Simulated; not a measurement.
# IrLaIn8, PBEsol: a self-consistent calculation at fixed positions

Program: an electronic-structure code (development build), plane waves with its own PAW datasets. The cell is a crystal's, with a point defect. It was generated, and needn't be a real material.

## Input

Lengths are in Å, energies in eV and positions fractional. Keys for the starting density, mixing and convergence are left out.

```yaml
crystal:
  lattice:
    - [4.851666, 0.027683, 0.003938]
    - [0.027683, 4.830597, 0.001596]
    - [0.010302, 0.004177, 12.62963]
  atoms:
    - { symbol: Ir, position: [0.013963, 0.997823, 0.507438] }
    - { symbol: La, position: [0.982682, 0.038095, 0.197141] }
    - { symbol: In, position: [0.52432, 0.977842, 0.010055] }
    - { symbol: In, position: [0.006305, 0.48458, 0.994191] }
    - { symbol: In, position: [0.003444, 0.565557, 0.612869] }
    - { symbol: In, position: [0.455086, 0.024045, 0.616938] }
    - { symbol: In, position: [0.047042, 0.501916, 0.375506] }
    - { symbol: In, position: [0.529975, 0.965551, 0.387428] }
    - { symbol: In, position: [0.477215, 0.498074, 0.812274] }
    - { symbol: In, position: [0.444913, 0.506898, 0.192603] }
kpoints:
  mp_grid: { grid: [4, 4, 2], shift: [0.5, 0.0, 0.0] }
magnetization:
  spin_polarized: false
scf:
  occupations: { method: fermi_dirac }
  lower_state_search: "off"
hamiltonian:
  pseudopotentials: { kind: paw }
  xc: pbesol
basis:
  ecutwfc: 420
```

## Result

- Free energy: -62164.0883 eV per cell, -6216.4088 eV per atom (its zero depends on the PAW datasets)
- Energy extrapolated to zero smearing: -62164.0027 eV per cell
- Valence electrons: 132
- k-points at the start of the run: 16
- Spin: not polarised

Electrons near each atom are the smooth valence density's integral over a sphere (radii in Å: Ir 1.40, La 1.40, In 1.40). The spheres may overlap, only waves up to 11 Å⁻¹ are summed, and the values aren't ionic charges.

| Atom | Electrons |
|---|---|
| Ir 1 | 15.97 |
| La 2 | 8.23 |
| In 3 | 11.35 |
| In 4 | 11.34 |
| In 5 | 11.49 |
| In 6 | 11.46 |
| In 7 | 11.47 |
| In 8 | 11.46 |
| In 9 | 11.28 |
| In 10 | 11.45 |

Long-wave Fourier components of the smooth valence density, as its integral over the cell times exp(-iG·r), in electrons:

| h k l | d, Å | Re | Im |
|---|---|---|---|
| 0 0 1 | 12.630 | -16.1 | -9.83 |
| 0 0 2 | 6.315 | 18.9 | -6.62 |
| 1 0 0 | 4.851 | 1.39 | -8.34 |
| 0 1 0 | 4.830 | 0.74 | 4.08 |
| 1 0 1 | 4.531 | -17.7 | -1.58 |
| 1 0 -1 | 4.526 | -18.0 | 8.87 |
| 0 1 1 | 4.513 | -20.3 | -8.75 |
| 0 1 -1 | 4.511 | -18.3 | 1.17 |
| 0 0 3 | 4.210 | 6.06 | 6.12 |
| 1 0 2 | 3.850 | 17.4 | -1.22 |
| 1 0 -2 | 3.844 | 22.2 | 6.49 |
| 0 1 2 | 3.838 | 21.9 | -5.55 |
| 0 1 -2 | 3.835 | 22.0 | 9.82 |
| 1 1 0 | 3.443 | -16.8 | 6.73 |

This state isn't known to be the ground state.
